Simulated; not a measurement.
# Co3Cl6, PBE: a self-consistent calculation at fixed positions

Program: an electronic-structure code (development build), plane waves with its own PAW datasets. The cell is a slab in vacuum. It was generated, and needn't be a real material.

## Input

Lengths are in Å, energies in eV and positions fractional. Keys for the starting density, mixing and convergence are left out.

```yaml
crystal:
  lattice:
    - [7.075487, 0.0, 0.0]
    - [-0.936792, 3.461974, 0.0]
    - [0.0, 0.0, 16.364396]
  atoms:
    - { symbol: Co, position: [0.928224, 0.06397, 0.036717] }
    - { symbol: Co, position: [0.743789, 0.510055, 0.201491] }
    - { symbol: Co, position: [0.542774, 0.93247, 0.367259] }
    - { symbol: Cl, position: [0.069749, 0.66127, 0.134194] }
    - { symbol: Cl, position: [0.862192, 0.091628, 0.296729] }
    - { symbol: Cl, position: [0.669621, 0.497194, 0.461663] }
    - { symbol: Cl, position: [0.61257, 0.91967, 0.104879] }
    - { symbol: Cl, position: [0.412953, 0.332876, 0.273692] }
    - { symbol: Cl, position: [0.211759, 0.768478, 0.434326] }
kpoints:
  mp_grid: { grid: [3, 5, 1], shift: [0.5, 0.5, 0.0] }
magnetization:
  spin_polarized: false
scf:
  occupations: { method: fermi_dirac }
  lower_state_search: "off"
hamiltonian:
  pseudopotentials: { kind: paw }
  xc: pbe
basis:
  ecutwfc: 420
```

## Result

- Free energy: -21854.5430 eV per cell, -2428.2826 eV per atom (its zero depends on the PAW datasets)
- Energy extrapolated to zero smearing: -21854.2116 eV per cell
- Valence electrons: 93
- k-points at the start of the run: 8
- Spin: not polarised

Electrons near each atom are the smooth valence density's integral over a sphere (radii in Å: Co 1.39, Cl 1.28). The spheres may overlap, only waves up to 11 Å⁻¹ are summed, and the values aren't ionic charges.

| Atom | Electrons |
|---|---|
| Co 1 | 15.93 |
| Co 2 | 16.11 |
| Co 3 | 16.08 |
| Cl 4 | 6.12 |
| Cl 5 | 6.12 |
| Cl 6 | 6.06 |
| Cl 7 | 6.15 |
| Cl 8 | 6.12 |
| Cl 9 | 6.02 |

Long-wave Fourier components of the smooth valence density, as its integral over the cell times exp(-iG·r), in electrons:

| h k l | d, Å | Re | Im |
|---|---|---|---|
| 0 0 1 | 16.364 | 3.98 | -59.2 |
| 0 0 2 | 8.182 | -0.83 | 0.04 |
| 1 0 0 | 6.830 | -3.50 | 29.0 |
| 1 0 1 | 6.303 | 44.8 | 18.0 |
| 1 0 -1 | 6.303 | 4.50 | 0.81 |
| 0 0 3 | 5.455 | 5.57 | -18.5 |
| 1 0 2 | 5.243 | 21.4 | -26.6 |
| 1 0 -2 | 5.243 | 3.38 | 14.9 |
| 1 0 3 | 4.262 | -3.31 | -3.79 |
| 1 0 -3 | 4.262 | 1.67 | -1.93 |
| 0 0 4 | 4.091 | -1.23 | -0.47 |
| 1 0 4 | 3.510 | 12.8 | -0.60 |
| 1 0 -4 | 3.510 | 18.2 | 12.3 |
| 1 -1 0 | 3.476 | -2.81 | 3.86 |

This state isn't known to be the ground state.
